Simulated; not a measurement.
# CH4, r2SCAN: a self-consistent calculation at fixed positions

Program: an electronic-structure code (development build), plane waves with its own PAW datasets. The system is an isolated atom, molecule or cluster in a periodic box.

## Input

Lengths are in Å, energies in eV and positions fractional. Keys for the starting density, mixing and convergence are left out.

```yaml
crystal:
  lattice:
    - [10.280046, 0.0, 0.0]
    - [0.0, 10.113994, 0.0]
    - [0.0, 0.0, 10.251771]
  atoms:
    - { symbol: C, position: [0.480385632, 0.48959926, 0.487000605] }
    - { symbol: H, position: [0.427605638, 0.565373899, 0.480355181] }
    - { symbol: H, position: [0.448341999, 0.434626101, 0.428784992] }
    - { symbol: H, position: [0.464765683, 0.453715217, 0.571215008] }
    - { symbol: H, position: [0.572394362, 0.510999181, 0.475886014] }
kpoints:
  mp_grid: { grid: [1, 1, 1], shift: [0.0, 0.0, 0.0] }
magnetization:
  spin_polarized: false
scf:
  occupations: { method: fermi_dirac }
  lower_state_search: "off"
hamiltonian:
  pseudopotentials: { kind: paw }
  xc: r2scan
basis:
  ecutwfc: 500
```

## Result

- Free energy: -314.3810 eV per cell, -62.8762 eV per atom (its zero depends on the PAW datasets)
- Energy extrapolated to zero smearing: -314.3810 eV per cell
- Valence electrons: 8
- k-points at the start of the run: 1
- Spin: not polarised

Electrons near each atom are the smooth valence density's integral over a sphere (radii in Å: C 1.06, H 0.66). The spheres may overlap, only waves up to 11 Å⁻¹ are summed, and the values aren't ionic charges.

| Atom | Electrons |
|---|---|
| C 1 | 5.33 |
| H 2 | 1.09 |
| H 3 | 1.20 |
| H 4 | 1.08 |
| H 5 | 1.03 |

Long-wave Fourier components of the smooth valence density, as its integral over the cell times exp(-iG·r), in electrons:

| h k l | d, Å | Re | Im |
|---|---|---|---|
| 1 0 0 | 10.280 | -7.41 | -0.98 |
| 0 0 1 | 10.252 | -7.48 | -0.58 |
| 0 1 0 | 10.114 | -7.48 | -0.46 |
| 1 0 1 | 7.259 | 6.87 | 1.42 |
| 1 0 -1 | 7.259 | 6.99 | 0.38 |
| 1 1 0 | 7.210 | 6.87 | 1.34 |
| 1 -1 0 | 7.210 | 7.00 | 0.43 |
| 0 1 1 | 7.200 | 6.99 | 0.92 |
| 0 1 -1 | 7.200 | 7.01 | -0.14 |
| 1 1 1 | 5.897 | -6.38 | -1.67 |
| 1 1 -1 | 5.897 | -6.51 | -0.73 |
| 1 -1 1 | 5.897 | -6.51 | -0.91 |
| 1 -1 -1 | 5.897 | -6.58 | 0.07 |
| 2 0 0 | 5.140 | 5.89 | 1.71 |

This state isn't known to be the ground state.
